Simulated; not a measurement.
# Ce4Rh4As4, PBE: a self-consistent calculation at fixed positions

Program: an electronic-structure code (development build), plane waves with its own PAW datasets. The cell is a crystal's, with a point defect. It was generated, and needn't be a real material.

## Input

Lengths are in Å, energies in eV and positions fractional. Keys for the starting density, mixing and convergence are left out.

```yaml
crystal:
  lattice:
    - [7.607221, 0.00089, -0.001133]
    - [0.000509, 4.372532, 0.000537]
    - [-0.001108, 0.000918, 7.464711]
  atoms:
    - { symbol: Ce, position: [0.972777, 0.236121, 0.753267] }
    - { symbol: Ce, position: [0.491031, 0.780858, 0.221399] }
    - { symbol: Ce, position: [0.47818, 0.243235, 0.744053] }
    - { symbol: Ce, position: [0.010374, 0.758462, 0.274523] }
    - { symbol: Rh, position: [0.228446, 0.206404, 0.081467] }
    - { symbol: As, position: [0.271891, 0.747099, 0.605938] }
    - { symbol: As, position: [0.71646, 0.215307, 0.434334] }
    - { symbol: As, position: [0.800398, 0.730733, 0.888406] }
    - { symbol: Rh, position: [0.267177, 0.263981, 0.438824] }
    - { symbol: As, position: [0.215634, 0.76628, 0.912317] }
    - { symbol: Rh, position: [0.785745, 0.178115, 0.055895] }
    - { symbol: Rh, position: [0.721704, 0.736685, 0.58787] }
kpoints:
  mp_grid: { grid: [3, 4, 3], shift: [0.0, 0.0, 0.0] }
magnetization:
  spin_polarized: false
scf:
  occupations: { method: fermi_dirac }
  lower_state_search: "off"
hamiltonian:
  pseudopotentials: { kind: paw }
  xc: pbe
basis:
  ecutwfc: 420
```

## Result

- Free energy: -71348.7028 eV per cell, -5945.7252 eV per atom (its zero depends on the PAW datasets)
- Energy extrapolated to zero smearing: -71348.4229 eV per cell
- Valence electrons: 176
- k-points at the start of the run: 19
- Spin: not polarised

Electrons near each atom are the smooth valence density's integral over a sphere (radii in Å: Ce 1.40, Rh 1.40, As 1.40). The spheres may overlap, only waves up to 11 Å⁻¹ are summed, and the values aren't ionic charges.

| Atom | Electrons |
|---|---|
| Ce 1 | 9.53 |
| Ce 2 | 9.31 |
| Ce 3 | 9.43 |
| Ce 4 | 9.33 |
| Rh 5 | 16.40 |
| As 6 | 14.44 |
| As 7 | 14.29 |
| As 8 | 14.58 |
| Rh 9 | 16.35 |
| As 10 | 14.47 |
| Rh 11 | 16.38 |
| Rh 12 | 16.51 |

Long-wave Fourier components of the smooth valence density, as the integral over the cell of the density times exp(-iG·r), in electrons:

| h k l | d, Å | Re | Im |
|---|---|---|---|
| 1 0 0 | 7.607 | 3.61 | -1.82 |
| 0 0 1 | 7.465 | -0.64 | 8.81 |
| 1 0 -1 | 5.329 | 20.3 | -2.03 |
| 1 0 1 | 5.327 | 10.6 | 0.32 |
| 0 1 0 | 4.372 | 12.3 | -1.02 |
| 2 0 0 | 3.804 | -64.3 | 4.71 |
| 1 1 0 | 3.791 | -1.55 | 4.09 |
| 1 -1 0 | 3.791 | 2.98 | 0.34 |
| 0 1 1 | 3.773 | -13.0 | -6.27 |
| 0 1 -1 | 3.772 | 29.2 | 5.52 |
| 0 0 2 | 3.732 | 24.0 | -3.07 |
| 2 0 -1 | 3.389 | 8.04 | 12.0 |
| 2 0 1 | 3.389 | -3.16 | 0.50 |
| 1 1 1 | 3.380 | 6.84 | -2.07 |

This state isn't known to be the ground state. Spin polarisation was switched off, and a magnetic state may lie much lower.
